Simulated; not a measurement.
# OsScSr2O6, r2SCAN +U: a self-consistent calculation at fixed positions

Program: an electronic-structure code (development build), plane waves with its own PAW datasets. The cell is a known structure type with other elements put in, at an estimated volume. It was generated, and needn't be a real material.

## Input

Lengths are in Å, energies in eV and positions fractional. Keys for the starting density, mixing and convergence are left out.

```yaml
crystal:
  lattice:
    - [0.0, 4.04285343, 4.04285343]
    - [4.04285343, 0.0, 4.04285343]
    - [4.04285343, 4.04285343, 0.0]
  atoms:
    - { symbol: Os, position: [0.0, 0.0, 0.0], spin: 3.0 }
    - { symbol: Sc, position: [0.5, 0.5, 0.5] }
    - { symbol: Sr, position: [0.25, 0.25, 0.25] }
    - { symbol: Sr, position: [0.75, 0.75, 0.75] }
    - { symbol: O, position: [0.762191054, 0.237808946, 0.237808946] }
    - { symbol: O, position: [0.237808946, 0.762191054, 0.762191054] }
    - { symbol: O, position: [0.237808946, 0.762191054, 0.237808946] }
    - { symbol: O, position: [0.762191054, 0.237808946, 0.762191054] }
    - { symbol: O, position: [0.237808946, 0.237808946, 0.762191054] }
    - { symbol: O, position: [0.762191054, 0.762191054, 0.237808946] }
kpoints:
  mp_grid: { grid: [4, 4, 4], shift: [0.0, 0.0, 0.0] }
magnetization:
  spin_polarized: true
scf:
  occupations: { method: fermi_dirac, width: 0.0334 }
hamiltonian:
  pseudopotentials: { kind: paw }
  xc: r2scan
  hubbard:
    projectors: all-electron-ortho-atomic
    sites: [{ species: Os, l: d, u_eff: 3.63 }]
basis:
  ecutwfc: 500
```

## Result

- Free energy: -24068.7837 eV per cell, -2406.8784 eV per atom (its zero depends on the PAW datasets)
- Energy extrapolated to zero smearing: -24068.7837 eV per cell
- Valence electrons: 83
- k-points at the start of the run: 8
- Spin: collinear
- Total spin moment of the cell: about 3.0 μB

Electrons near each atom are the smooth valence density's integral over a sphere (radii in Å: Os 1.40, Sc 1.40, Sr 1.40, O 0.95). The spheres may overlap, only waves up to 11 Å⁻¹ are summed, and the values aren't ionic charges. The spin moments are the program's own, from other spheres that don't overlap.

| Atom | Electrons | Spin moment, μB |
|---|---|---|
| Os 1 | 15.79 | 1.40 |
| Sc 2 | 9.93 | 0.01 |
| Sr 3 | 7.97 | 0.01 |
| Sr 4 | 7.97 | 0.01 |
| O 5 | 5.79 | 0.10 |
| O 6 | 5.79 | 0.10 |
| O 7 | 5.79 | 0.10 |
| O 8 | 5.79 | 0.10 |
| O 9 | 5.79 | 0.10 |
| O 10 | 5.79 | 0.10 |

Eigenvalues of the Hubbard occupation matrices (spin up; spin down):

- Os 1 5d: 0.46 0.46 0.98 0.98 0.98; 0.31 0.31 0.31 0.42 0.42

Long-wave Fourier components of the smooth valence density, as the integral over the cell of the density times exp(-iG·r), in electrons:

| h k l | d, Å | Re | Im |
|---|---|---|---|
| 0 0 1 | 4.668 | 6.27 | 0.00 |
| 0 1 0 | 4.668 | 6.27 | 0.00 |
| 1 0 0 | 4.668 | 6.27 | 0.00 |
| 1 1 1 | 4.668 | 6.27 | 0.00 |
| 0 1 1 | 4.043 | 17.1 | 0.00 |
| 1 0 1 | 4.043 | 17.1 | 0.00 |
| 1 1 0 | 4.043 | 17.1 | 0.00 |
| 0 1 -1 | 2.859 | 14.5 | 0.00 |
| 1 0 -1 | 2.859 | 14.5 | 0.00 |
| 1 1 2 | 2.859 | 14.5 | 0.00 |
| 1 2 1 | 2.859 | 14.5 | 0.00 |
| 1 -1 0 | 2.859 | 14.5 | 0.00 |
| 2 1 1 | 2.859 | 14.5 | 0.00 |
| 0 1 2 | 2.438 | 1.25 | 0.00 |

This state isn't known to be the ground state.
